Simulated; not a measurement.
# LaTl, PBE: a self-consistent calculation at fixed positions

Program: an electronic-structure code (development build), plane waves with its own PAW datasets. The cell is a known structure type with other elements put in, at an estimated volume. It was generated, and needn't be a real material.

## Input

Lengths are in Å, energies in eV and positions fractional. Keys for the starting density, mixing and convergence are left out.

```yaml
crystal:
  lattice:
    - [4.120691, 0.0, 0.0]
    - [0.0, 4.120691, 0.0]
    - [0.0, 0.0, 4.120691]
  atoms:
    - { symbol: La, position: [0.0, 0.0, 0.0] }
    - { symbol: Tl, position: [0.5, 0.5, 0.5] }
kpoints:
  mp_grid: { grid: [5, 5, 5], shift: [0.5, 0.5, 0.5] }
magnetization:
  spin_polarized: false
scf:
  occupations: { method: fermi_dirac, width: 0.0602 }
  lower_state_search: "off"
hamiltonian:
  pseudopotentials: { kind: paw }
  xc: pbe
basis:
  ecutwfc: 420
```

## Result

- Free energy: -17695.0134 eV per cell, -8847.5067 eV per atom (its zero depends on the PAW datasets)
- Energy extrapolated to zero smearing: -17694.9994 eV per cell
- Valence electrons: 24
- k-points at the start of the run: 10
- Spin: not polarised

Electrons near each atom are the smooth valence density's integral over a sphere (radii in Å: La 1.40, Tl 1.40). The spheres may overlap, only waves up to 11 Å⁻¹ are summed, and the values aren't ionic charges.

| Atom | Electrons |
|---|---|
| La 1 | 8.13 |
| Tl 2 | 11.30 |

Long-wave Fourier components of the smooth valence density, as its integral over the cell times exp(-iG·r), in electrons:

| h k l | d, Å | Re | Im |
|---|---|---|---|
| 0 0 1 | 4.121 | -3.06 | 0.00 |
| 0 1 0 | 4.121 | -3.06 | 0.00 |
| 1 0 0 | 4.121 | -3.06 | 0.00 |
| 0 1 1 | 2.914 | 10.4 | 0.00 |
| 0 1 -1 | 2.914 | 10.4 | 0.00 |
| 1 0 1 | 2.914 | 10.4 | 0.00 |
| 1 0 -1 | 2.914 | 10.4 | 0.00 |
| 1 1 0 | 2.914 | 10.4 | 0.00 |
| 1 -1 0 | 2.914 | 10.4 | 0.00 |
| 1 1 1 | 2.379 | -2.52 | 0.00 |
| 1 1 -1 | 2.379 | -2.52 | 0.00 |
| 1 -1 1 | 2.379 | -2.52 | 0.00 |
| 1 -1 -1 | 2.379 | -2.52 | 0.00 |
| 0 0 2 | 2.060 | 5.66 | 0.00 |

This state isn't known to be the ground state.
